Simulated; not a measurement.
# Ba4Cu2W2O12, PBE +U: a self-consistent calculation at fixed positions

Program: an electronic-structure code (development build), plane waves with its own PAW datasets. The cell matches entry 1521256 of the Crystallography Open Database, at 1.043 times its volume per atom.

## Input

Lengths are in Å, energies in eV and positions fractional. Keys for the starting density, mixing and convergence are left out.

```yaml
crystal:
  lattice:
    - [-2.8218058, 2.8218058, 4.37977812]
    - [5.6436116, -5.6436116, 8.75955624]
    - [2.8218058, 2.8218058, -4.37977812]
  atoms:
    - { symbol: Ba, position: [0.75, 0.125, 0.5], spin: 0.0 }
    - { symbol: Ba, position: [0.75, 0.625, 0.5], spin: 0.0 }
    - { symbol: Ba, position: [0.25, 0.375, 0.5], spin: 0.0 }
    - { symbol: Ba, position: [0.25, 0.875, 0.5], spin: 0.0 }
    - { symbol: Cu, position: [0.0, 0.0, 0.0], spin: 1.0 }
    - { symbol: Cu, position: [0.0, 0.5, 0.0], spin: 1.0 }
    - { symbol: W, position: [0.5, 0.25, 0.0], spin: 1.0 }
    - { symbol: W, position: [0.5, 0.75, 0.0], spin: 1.0 }
    - { symbol: O, position: [0.238, 0.136, 0.51], spin: 0.0 }
    - { symbol: O, position: [0.238, 0.636, 0.51], spin: 0.0 }
    - { symbol: O, position: [0.272, 0.381, 0.034], spin: 0.0 }
    - { symbol: O, position: [0.272, 0.881, 0.034], spin: 0.0 }
    - { symbol: O, position: [0.762, 0.364, 0.49], spin: 0.0 }
    - { symbol: O, position: [0.762, 0.864, 0.49], spin: 0.0 }
    - { symbol: O, position: [0.728, 0.119, 0.966], spin: 0.0 }
    - { symbol: O, position: [0.728, 0.619, 0.966], spin: 0.0 }
    - { symbol: O, position: [0.28, 0.14, 0.0], spin: 0.0 }
    - { symbol: O, position: [0.28, 0.64, 0.0], spin: 0.0 }
    - { symbol: O, position: [0.72, 0.36, 0.0], spin: 0.0 }
    - { symbol: O, position: [0.72, 0.86, 0.0], spin: 0.0 }
kpoints:
  mp_grid: { grid: [4, 2, 5], shift: [0.0, 0.0, 0.5] }
magnetization:
  spin_polarized: true
scf:
  occupations: { method: gaussian, width: 0.0523 }
hamiltonian:
  pseudopotentials: { kind: paw }
  xc: pbe
  hubbard:
    projectors: atomic
    sites:
      - { species: Cu, l: d, u_eff: 4.07 }
      - { species: W, l: d, u_eff: 1.34 }
basis:
  ecutwfc: 420
```

## Result

- Free energy: -64638.0409 eV per cell, -3231.9020 eV per atom (its zero depends on the PAW datasets)
- Energy extrapolated to zero smearing: -64638.0409 eV per cell
- Valence electrons: 178
- k-points at the start of the run: 22 (the crystal's symmetry wasn't imposed)
- Spin: collinear
- Total spin moment of the cell: about 0.0 μB

Electrons near each atom are the smooth valence density's integral over a sphere (radii in Å: Ba 1.40, Cu 1.40, W 1.40, O 0.95). The spheres may overlap, only waves up to 11 Å⁻¹ are summed, and the values aren't ionic charges. The spin moments are the program's own, from other spheres that don't overlap.

| Atom | Electrons | Spin moment, μB |
|---|---|---|
| Ba 1 | 7.38 | 0.00 |
| Ba 2 | 7.38 | 0.00 |
| Ba 3 | 7.38 | 0.00 |
| Ba 4 | 7.38 | 0.00 |
| Cu 5 | 18.57 | -0.59 |
| Cu 6 | 18.57 | 0.60 |
| W 7 | 13.28 | 0.00 |
| W 8 | 13.28 | 0.00 |
| O 9 | 5.69 | -0.06 |
| O 10 | 5.69 | 0.06 |
| O 11 | 5.69 | 0.05 |
| O 12 | 5.69 | -0.05 |
| O 13 | 5.69 | 0.06 |
| O 14 | 5.69 | -0.06 |
| O 15 | 5.69 | -0.05 |
| O 16 | 5.69 | 0.05 |
| O 17 | 5.71 | 0.00 |
| O 18 | 5.71 | 0.00 |
| O 19 | 5.71 | 0.00 |
| O 20 | 5.71 | 0.00 |

Long-wave Fourier components of the smooth valence density, as its integral over the cell times exp(-iG·r), in electrons:

| h k l | d, Å | Re | Im |
|---|---|---|---|
| 0 2 0 | 4.744 | 7.53 | 0.00 |
| 0 2 -1 | 4.744 | 7.53 | 0.00 |
| 1 0 0 | 4.744 | 7.53 | 0.00 |
| 1 0 -1 | 4.744 | 7.53 | 0.00 |
| 1 2 -1 | 4.380 | 52.0 | 0.00 |
| 0 0 1 | 3.991 | 49.7 | 0.00 |
| 1 -2 0 | 3.991 | 49.7 | 0.00 |
| 0 4 -1 | 2.950 | 38.8 | 0.00 |
| 1 2 0 | 2.950 | 38.8 | 0.00 |
| 1 2 -2 | 2.950 | 38.8 | 0.00 |
| 2 0 -1 | 2.950 | 38.8 | 0.00 |
| 1 -2 1 | 2.822 | 37.3 | 0.00 |
| 1 -2 -1 | 2.822 | 37.3 | 0.00 |
| 1 4 -2 | 2.593 | 22.6 | 0.00 |

This state isn't known to be the ground state.
